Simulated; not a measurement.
# TbCoHGa, r2SCAN +U: a self-consistent calculation at fixed positions

Program: an electronic-structure code (development build), plane waves with its own PAW datasets. The cell is a known structure type with other elements put in, at an estimated volume. It was generated, and needn't be a real material.

## Input

Lengths are in Å, energies in eV and positions fractional. Keys for the starting density, mixing and convergence are left out.

```yaml
crystal:
  lattice:
    - [4.08483657, 0.0, 0.0]
    - [-2.04241878, 3.53757708, 0.0]
    - [0.0, 0.0, 4.7302432]
  atoms:
    - { symbol: Tb, position: [0.0, 0.0, 0.0], spin: 6.0 }
    - { symbol: Co, position: [0.3333, 0.6667, 0.4521], spin: -3.0 }
    - { symbol: H, position: [0.6667, 0.3333, 0.9366] }
    - { symbol: Ga, position: [0.6667, 0.3333, 0.6006] }
kpoints:
  mp_grid: { grid: [5, 5, 4], shift: [0.0, 0.0, 0.5] }
magnetization:
  spin_polarized: true
scf:
  occupations: { method: fermi_dirac }
hamiltonian:
  pseudopotentials: { kind: paw }
  xc: r2scan
  hubbard:
    projectors: all-electron-ortho-atomic
    sites: [{ species: Co, l: d, u_eff: 2.34 }]
basis:
  ecutwfc: 500
```

## Result

- Free energy: -18894.0724 eV per cell, -4723.5181 eV per atom (its zero depends on the PAW datasets)
- Energy extrapolated to zero smearing: -18894.0268 eV per cell
- Valence electrons: 50
- k-points at the start of the run: 30
- Spin: collinear
- Total spin moment of the cell: about 4.8 μB

Electrons near each atom are the smooth valence density's integral over a sphere (radii in Å: Tb 1.40, Co 1.39, H 0.66, Ga 1.40). The spheres may overlap, only waves up to 11 Å⁻¹ are summed, and the values aren't ionic charges. The spin moments are the program's own, from other spheres that don't overlap.

| Atom | Electrons | Spin moment, μB |
|---|---|---|
| Tb 1 | 16.66 | 5.98 |
| Co 2 | 16.34 | -1.89 |
| H 3 | 0.71 | -0.01 |
| Ga 4 | 12.36 | 0.00 |

Eigenvalues of the Hubbard occupation matrices (spin up; spin down):

- Co 2 3d: 0.04 0.08 0.89 0.91 0.93; 0.95 0.95 0.97 0.98 0.98

Long-wave Fourier components of the smooth valence density, as its integral over the cell times exp(-iG·r), in electrons:

| h k l | d, Å | Re | Im |
|---|---|---|---|
| 0 0 1 | 4.730 | -7.42 | 2.43 |
| 0 1 0 | 3.538 | 0.76 | 2.52 |
| 1 0 0 | 3.538 | 0.76 | -2.52 |
| 1 -1 0 | 3.538 | 0.76 | 2.54 |
| 0 1 1 | 2.833 | 27.8 | -5.35 |
| 0 1 -1 | 2.833 | 12.1 | -3.54 |
| 1 0 1 | 2.833 | 12.1 | 3.54 |
| 1 0 -1 | 2.833 | 27.8 | 5.35 |
| 1 -1 1 | 2.833 | 27.8 | -5.37 |
| 1 -1 -1 | 2.833 | 12.2 | -3.55 |
| 0 0 2 | 2.365 | 21.1 | -0.91 |
| 1 1 0 | 2.042 | 25.0 | 0.00 |
| 1 -2 0 | 2.042 | 25.1 | 0.01 |
| 2 -1 0 | 2.042 | 25.1 | 0.01 |

This state isn't known to be the ground state. An open f shell has many self-consistent states, and a run often ends in a higher one.
